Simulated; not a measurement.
# Eu2Si4, r2SCAN: a self-consistent calculation at fixed positions

Program: an electronic-structure code (development build), plane waves with its own PAW datasets. The cell is a known structure type with other elements put in, at an estimated volume. It was generated, and needn't be a real material.

## Input

Lengths are in Å, energies in eV and positions fractional. Keys for the starting density, mixing and convergence are left out.

```yaml
crystal:
  lattice:
    - [0.0, 4.49767145, 0.0]
    - [4.49767145, 0.0, 0.0]
    - [2.24883572, 2.24883572, -7.02831009]
  atoms:
    - { symbol: Eu, position: [0.875, 0.125, 0.75] }
    - { symbol: Eu, position: [0.125, 0.875, 0.25] }
    - { symbol: Si, position: [0.54103, 0.29103, 0.41794] }
    - { symbol: Si, position: [0.29103, 0.54103, 0.91794] }
    - { symbol: Si, position: [0.45897, 0.70897, 0.58206] }
    - { symbol: Si, position: [0.70897, 0.45897, 0.08206] }
kpoints:
  mp_grid: { grid: [4, 4, 3], shift: [0.5, 0.5, 0.0] }
magnetization:
  spin_polarized: true
scf:
  occupations: { method: fermi_dirac }
hamiltonian:
  pseudopotentials: { kind: paw }
  xc: r2scan
basis:
  ecutwfc: 500
```

## Result

- Free energy: -20119.7084 eV per cell, -3353.2847 eV per atom (its zero depends on the PAW datasets)
- Energy extrapolated to zero smearing: -20119.6423 eV per cell
- Valence electrons: 50
- k-points at the start of the run: 24 (the crystal's symmetry wasn't imposed)
- Spin: collinear
- Total spin moment of the cell: about 0.0 μB

Electrons near each atom are the smooth valence density's integral over a sphere (radii in Å: Eu 1.40, Si 1.40). The spheres may overlap, only waves up to 11 Å⁻¹ are summed, and the values aren't ionic charges. The spin moments are the program's own, from other spheres that don't overlap.

| Atom | Electrons | Spin moment, μB |
|---|---|---|
| Eu 1 | 14.76 | 6.78 |
| Eu 2 | 14.76 | -6.78 |
| Si 3 | 3.32 | 0.01 |
| Si 4 | 3.32 | -0.01 |
| Si 5 | 3.32 | -0.01 |
| Si 6 | 3.32 | 0.01 |

Long-wave Fourier components of the smooth valence density, as its integral over the cell times exp(-iG·r), in electrons:

| h k l | d, Å | Re | Im |
|---|---|---|---|
| 0 1 0 | 4.284 | 12.3 | 0.00 |
| 1 0 0 | 4.284 | 12.3 | 0.00 |
| 0 1 1 | 4.284 | 12.3 | 0.00 |
| 1 0 1 | 4.284 | -12.3 | 0.00 |
| 0 0 2 | 3.514 | -18.6 | 0.00 |
| 0 1 -1 | 3.245 | -14.6 | 0.00 |
| 1 0 -1 | 3.245 | 14.6 | 0.00 |
| 0 1 2 | 3.245 | -14.6 | 0.00 |
| 1 0 2 | 3.245 | -14.6 | 0.00 |
| 1 1 0 | 2.897 | 20.7 | 0.00 |
| 1 -1 1 | 2.897 | -20.7 | 0.00 |
| 1 -1 -1 | 2.897 | 20.7 | 0.00 |
| 1 1 2 | 2.897 | -20.7 | 0.00 |
| 0 1 -2 | 2.384 | -11.8 | 0.00 |

This state isn't known to be the ground state.
